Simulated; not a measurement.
# Si4Ir4Ho4, PBEsol +U: a self-consistent calculation at fixed positions

Program: an electronic-structure code (development build), plane waves with its own PAW datasets. The cell matches entry 1526725 of the Crystallography Open Database, at 0.979 times its volume per atom.

## Input

Lengths are in Å, energies in eV and positions fractional. Keys for the starting density, mixing and convergence are left out.

```yaml
crystal:
  lattice:
    - [6.72309475, 0.0, 0.0]
    - [0.0, 4.14569162, 0.0]
    - [0.0, 0.0, 7.39130302]
  atoms:
    - { symbol: Si, position: [0.2804, 0.25, 0.3985] }
    - { symbol: Si, position: [0.2196, 0.75, 0.8985] }
    - { symbol: Si, position: [0.7804, 0.25, 0.1015] }
    - { symbol: Si, position: [0.7196, 0.75, 0.6015] }
    - { symbol: Ir, position: [0.1567, 0.25, 0.0656] }
    - { symbol: Ir, position: [0.3433, 0.75, 0.5656] }
    - { symbol: Ir, position: [0.6567, 0.25, 0.4344] }
    - { symbol: Ir, position: [0.8433, 0.75, 0.9344] }
    - { symbol: Ho, position: [0.0046, 0.25, 0.685] }
    - { symbol: Ho, position: [0.4954, 0.75, 0.185] }
    - { symbol: Ho, position: [0.5046, 0.25, 0.815] }
    - { symbol: Ho, position: [0.9954, 0.75, 0.315] }
kpoints:
  mp_grid: { grid: [3, 4, 3], shift: [0.5, 0.5, 0.5] }
magnetization:
  spin_polarized: false
scf:
  occupations: { method: fermi_dirac }
hamiltonian:
  pseudopotentials: { kind: paw }
  xc: pbesol
  hubbard:
    projectors: all-electron-ortho-atomic
    sites:
      - { species: Ho, l: f, u_eff: 6.66 }
      - { species: Ir, l: d, u_eff: 3.29 }
basis:
  ecutwfc: 420
```

## Result

- Free energy: -94494.8922 eV per cell, -7874.5744 eV per atom (its zero depends on the PAW datasets)
- Energy extrapolated to zero smearing: -94494.6968 eV per cell
- Valence electrons: 168
- k-points at the start of the run: 18 (the crystal's symmetry wasn't imposed)
- Spin: not polarised

Electrons near each atom are the smooth valence density's integral over a sphere (radii in Å: Si 1.40, Ir 1.40, Ho 1.40). The spheres may overlap, only waves up to 11 Å⁻¹ are summed, and the values aren't ionic charges.

| Atom | Electrons |
|---|---|
| Si 1 | 3.74 |
| Si 2 | 3.74 |
| Si 3 | 3.74 |
| Si 4 | 3.74 |
| Ir 5 | 16.24 |
| Ir 6 | 16.24 |
| Ir 7 | 16.24 |
| Ir 8 | 16.24 |
| Ho 9 | 19.03 |
| Ho 10 | 19.03 |
| Ho 11 | 19.03 |
| Ho 12 | 19.03 |

Eigenvalues of the Hubbard occupation matrices (for one spin):

- Ir 5 5d: 0.77 0.79 0.83 0.84 0.85
- Ir 6 5d: 0.77 0.79 0.83 0.84 0.85
- Ir 7 5d: 0.77 0.79 0.83 0.84 0.85
- Ir 8 5d: 0.77 0.79 0.83 0.84 0.85
- Ho 9 4f: 0.01 0.14 1.00 1.00 1.00 1.00 1.00
- Ho 10 4f: 0.01 0.14 1.00 1.00 1.00 1.00 1.00
- Ho 11 4f: 0.01 0.14 1.00 1.00 1.00 1.00 1.00
- Ho 12 4f: 0.01 0.14 1.00 1.00 1.00 1.00 1.00

Long-wave Fourier components of the smooth valence density, as its integral over the cell times exp(-iG·r), in electrons:

| h k l | d, Å | Re | Im |
|---|---|---|---|
| 1 0 1 | 4.973 | 2.10 | 0.00 |
| 1 0 -1 | 4.973 | 2.10 | 0.00 |
| 0 0 2 | 3.696 | -7.60 | 0.00 |
| 0 1 1 | 3.616 | 32.8 | 0.00 |
| 0 1 -1 | 3.616 | -32.8 | 0.00 |
| 2 0 0 | 3.361 | 35.2 | 0.00 |
| 1 0 2 | 3.239 | -22.6 | 0.00 |
| 1 0 -2 | 3.239 | 22.6 | 0.00 |
| 1 1 1 | 3.184 | -27.8 | 0.00 |
| 1 1 -1 | 3.184 | -27.8 | 0.00 |
| 1 -1 1 | 3.184 | 27.8 | 0.00 |
| 1 -1 -1 | 3.184 | 27.8 | 0.00 |
| 2 0 1 | 3.060 | -11.2 | 0.00 |
| 2 0 -1 | 3.060 | 11.2 | 0.00 |

This state isn't known to be the ground state.
